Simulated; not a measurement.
# SiAs, a composed functional: a self-consistent calculation at fixed positions

Program: an electronic-structure code (development build), plane waves with its own PAW datasets. The cell is a known structure type with other elements put in, at an estimated volume. It was generated, and needn't be a real material.

## Input

Lengths are in Å, energies in eV and positions fractional. Keys for the starting density, mixing and convergence are left out.

```yaml
crystal:
  lattice:
    - [0.0, 2.854088, 2.854088]
    - [2.854088, 0.0, 2.854088]
    - [2.854088, 2.854088, 0.0]
  atoms:
    - { symbol: Si, position: [0.0, 0.0, 0.0] }
    - { symbol: As, position: [0.25, 0.25, 0.25] }
kpoints:
  mp_grid: { grid: [6, 6, 6], shift: [0.0, 0.0, 0.0] }
magnetization:
  spin_polarized: false
scf:
  occupations: { method: fermi_dirac }
  lower_state_search: "off"
hamiltonian:
  pseudopotentials: { kind: paw }
  xc:
    exchange: { pbe: { weight: 1.0, kappa: 0.675, mu: 0.1761 } }
    correlation: pbesol
basis:
  ecutwfc: 420
```

## Result

- Free energy: -5468.6001 eV per cell, -2734.3001 eV per atom (its zero depends on the PAW datasets)
- Energy extrapolated to zero smearing: -5468.5695 eV per cell
- Valence electrons: 19
- k-points at the start of the run: 16
- Spin: not polarised

Electrons near each atom are the smooth valence density's integral over a sphere (radii in Å: Si 1.40, As 1.40). The spheres may overlap, only waves up to 11 Å⁻¹ are summed, and the values aren't ionic charges.

| Atom | Electrons |
|---|---|
| Si 1 | 3.26 |
| As 2 | 14.15 |

Long-wave Fourier components of the smooth valence density, as its integral over the cell times exp(-iG·r), in electrons:

| h k l | d, Å | Re | Im |
|---|---|---|---|
| 0 1 0 | 3.296 | 1.31 | -10.6 |
| 1 0 0 | 3.296 | 1.31 | -10.6 |
| 1 1 1 | 3.296 | 1.31 | 10.6 |
| 0 0 1 | 3.296 | 1.31 | -10.6 |
| 0 1 1 | 2.854 | -8.83 | 0.00 |
| 1 0 1 | 2.854 | -8.83 | 0.00 |
| 1 1 0 | 2.854 | -8.83 | 0.00 |
| 1 1 2 | 2.018 | 7.27 | 0.00 |
| 1 2 1 | 2.018 | 7.27 | 0.00 |
| 1 -1 0 | 2.018 | 7.27 | 0.00 |
| 2 1 1 | 2.018 | 7.27 | 0.00 |
| 0 1 -1 | 2.018 | 7.27 | 0.00 |
| 1 0 -1 | 2.018 | 7.27 | 0.00 |
| 2 2 1 | 1.721 | -0.17 | -6.00 |

This state isn't known to be the ground state.
